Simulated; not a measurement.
# B5C3Ca2, r2SCAN: a self-consistent calculation at fixed positions

Program: an electronic-structure code (development build), plane waves with its own PAW datasets. The cell is a known structure type with other elements put in, at an estimated volume. It was generated, and needn't be a real material.

## Input

Lengths are in Å, energies in eV and positions fractional. Keys for the starting density, mixing and convergence are left out.

```yaml
crystal:
  lattice:
    - [0.0, 3.872366, 0.0]
    - [0.542845, -1.936183, 4.944492]
    - [6.332099, -1.936183, 0.0]
  atoms:
    - { symbol: B, position: [0.39, 0.99, 0.29] }
    - { symbol: B, position: [0.11, 0.01, 0.71] }
    - { symbol: B, position: [0.487, 0.0, 0.894] }
    - { symbol: B, position: [0.593, 0.0, 0.106] }
    - { symbol: B, position: [0.69, 0.5, 0.5] }
    - { symbol: C, position: [0.8694, 0.8659, 0.4025] }
    - { symbol: C, position: [0.601, 0.1341, 0.5975] }
    - { symbol: C, position: [0.0, 0.0, 0.0] }
    - { symbol: Ca, position: [0.0541, 0.4424, 0.2398] }
    - { symbol: Ca, position: [0.3719, 0.5576, 0.7602] }
kpoints:
  mp_grid: { grid: [5, 4, 3], shift: [0.5, 0.0, 0.0] }
magnetization:
  spin_polarized: false
scf:
  occupations: { method: fermi_dirac }
  lower_state_search: "off"
hamiltonian:
  pseudopotentials: { kind: paw }
  xc: r2scan
basis:
  ecutwfc: 500
```

## Result

- Free energy: -5165.2630 eV per cell, -516.5263 eV per atom (its zero depends on the PAW datasets)
- Energy extrapolated to zero smearing: -5165.1956 eV per cell
- Valence electrons: 47
- k-points at the start of the run: 31
- Spin: not polarised

Electrons near each atom are the smooth valence density's integral over a sphere (radii in Å: B 1.15, C 1.06, Ca 1.40). The spheres may overlap, only waves up to 11 Å⁻¹ are summed, and the values aren't ionic charges.

| Atom | Electrons |
|---|---|
| B 1 | 2.72 |
| B 2 | 2.72 |
| B 3 | 3.64 |
| B 4 | 3.64 |
| B 5 | 2.71 |
| C 6 | 3.41 |
| C 7 | 3.41 |
| C 8 | 3.48 |
| Ca 9 | 8.56 |
| Ca 10 | 8.56 |

Long-wave Fourier components of the smooth valence density, as its integral over the cell times exp(-iG·r), in electrons:

| h k l | d, Å | Re | Im |
|---|---|---|---|
| 0 0 1 | 6.294 | -1.02 | 0.00 |
| 0 1 1 | 4.112 | 1.08 | 0.00 |
| 0 1 -1 | 3.697 | 5.20 | 0.00 |
| 1 0 0 | 3.503 | 0.07 | -3.02 |
| 1 -1 -1 | 3.503 | 0.07 | -3.02 |
| 1 0 -1 | 3.430 | -2.23 | 6.46 |
| 1 -1 0 | 3.430 | -2.23 | 6.46 |
| 0 0 2 | 3.147 | -7.85 | 0.00 |
| 0 1 2 | 2.797 | 6.80 | 0.00 |
| 1 0 1 | 2.790 | 3.74 | -11.7 |
| 1 -1 -2 | 2.790 | 3.74 | -11.7 |
| 1 0 -2 | 2.683 | -1.15 | 7.79 |
| 1 -1 1 | 2.683 | -1.15 | 7.79 |
| 0 1 -2 | 2.533 | 12.7 | 0.00 |

This state isn't known to be the ground state.
